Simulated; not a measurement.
# Er2Cl2O4H4, a composed functional: a self-consistent calculation at fixed positions

Program: an electronic-structure code (development build), plane waves with its own PAW datasets. The cell is strained, with displaced atoms. It was generated, and needn't be a real material.

## Input

Lengths are in Å, energies in eV and positions fractional. Keys for the starting density, mixing and convergence are left out.

```yaml
crystal:
  lattice:
    - [6.152616, 0.010352, -0.007645]
    - [0.005987, 3.555908, 0.103649]
    - [-1.837557, 0.17945, 6.33852]
  atoms:
    - { symbol: Er, position: [0.283635, 0.253405, 0.109899] }
    - { symbol: Er, position: [0.714547, 0.75071, 0.888256] }
    - { symbol: Cl, position: [0.229525, 0.74444, 0.426863] }
    - { symbol: Cl, position: [0.768621, 0.252535, 0.573931] }
    - { symbol: O, position: [0.107116, 0.744985, 0.911686] }
    - { symbol: O, position: [0.892513, 0.249767, 0.091468] }
    - { symbol: H, position: [0.134182, 0.746748, 0.767976] }
    - { symbol: H, position: [0.867867, 0.250346, 0.230394] }
    - { symbol: O, position: [0.546074, 0.752385, 0.164447] }
    - { symbol: O, position: [0.45295, 0.251627, 0.838913] }
    - { symbol: H, position: [0.655232, 0.750456, 0.299069] }
    - { symbol: H, position: [0.345503, 0.252705, 0.699933] }
kpoints:
  mp_grid: { grid: [3, 5, 3], shift: [0.0, 0.5, 0.0] }
magnetization:
  spin_polarized: false
scf:
  occupations: { method: fermi_dirac }
  lower_state_search: standard
hamiltonian:
  pseudopotentials: { kind: paw }
  xc: { exchange: r2scan, correlation: pbe }
basis:
  ecutwfc: 500
```

## Result

- Free energy: -28709.9085 eV per cell, -2392.4924 eV per atom (its zero depends on the PAW datasets)
- Energy extrapolated to zero smearing: -28709.5142 eV per cell
- Valence electrons: 86
- k-points at the start of the run: 23
- Spin: not polarised

Electrons near each atom are the smooth valence density's integral over a sphere (radii in Å: Er 1.40, Cl 1.28, O 0.95, H 0.66). The spheres may overlap, only waves up to 11 Å⁻¹ are summed, and the values aren't ionic charges.

| Atom | Electrons |
|---|---|
| Er 1 | 19.89 |
| Er 2 | 19.87 |
| Cl 3 | 6.29 |
| Cl 4 | 6.29 |
| O 5 | 5.91 |
| O 6 | 5.94 |
| H 7 | 0.95 |
| H 8 | 1.04 |
| O 9 | 5.95 |
| O 10 | 5.93 |
| H 11 | 1.10 |
| H 12 | 1.05 |

Long-wave Fourier components of the smooth valence density, as the integral over the cell of the density times exp(-iG·r), in electrons:

| h k l | d, Å | Re | Im |
|---|---|---|---|
| 0 0 1 | 6.328 | 34.2 | 0.03 |
| 1 0 0 | 5.906 | -8.59 | -0.06 |
| 1 0 -1 | 5.087 | 14.1 | -0.02 |
| 1 0 1 | 3.817 | -21.4 | -0.38 |
| 0 1 0 | 3.551 | -0.62 | -0.01 |
| 1 0 -2 | 3.185 | 21.6 | -0.22 |
| 0 1 1 | 3.177 | -12.8 | -0.09 |
| 0 0 2 | 3.164 | 7.77 | 0.02 |
| 1 1 0 | 3.070 | -18.4 | 0.45 |
| 0 1 -1 | 3.023 | 12.3 | -0.23 |
| 2 0 -1 | 3.020 | -15.8 | 0.06 |
| 1 -1 0 | 3.018 | 18.0 | 0.72 |
| 1 -1 -1 | 2.954 | 15.5 | 0.22 |
| 2 0 0 | 2.953 | -23.5 | -0.32 |

This state isn't known to be the ground state. Spin polarisation was switched off, and a magnetic state may lie much lower.
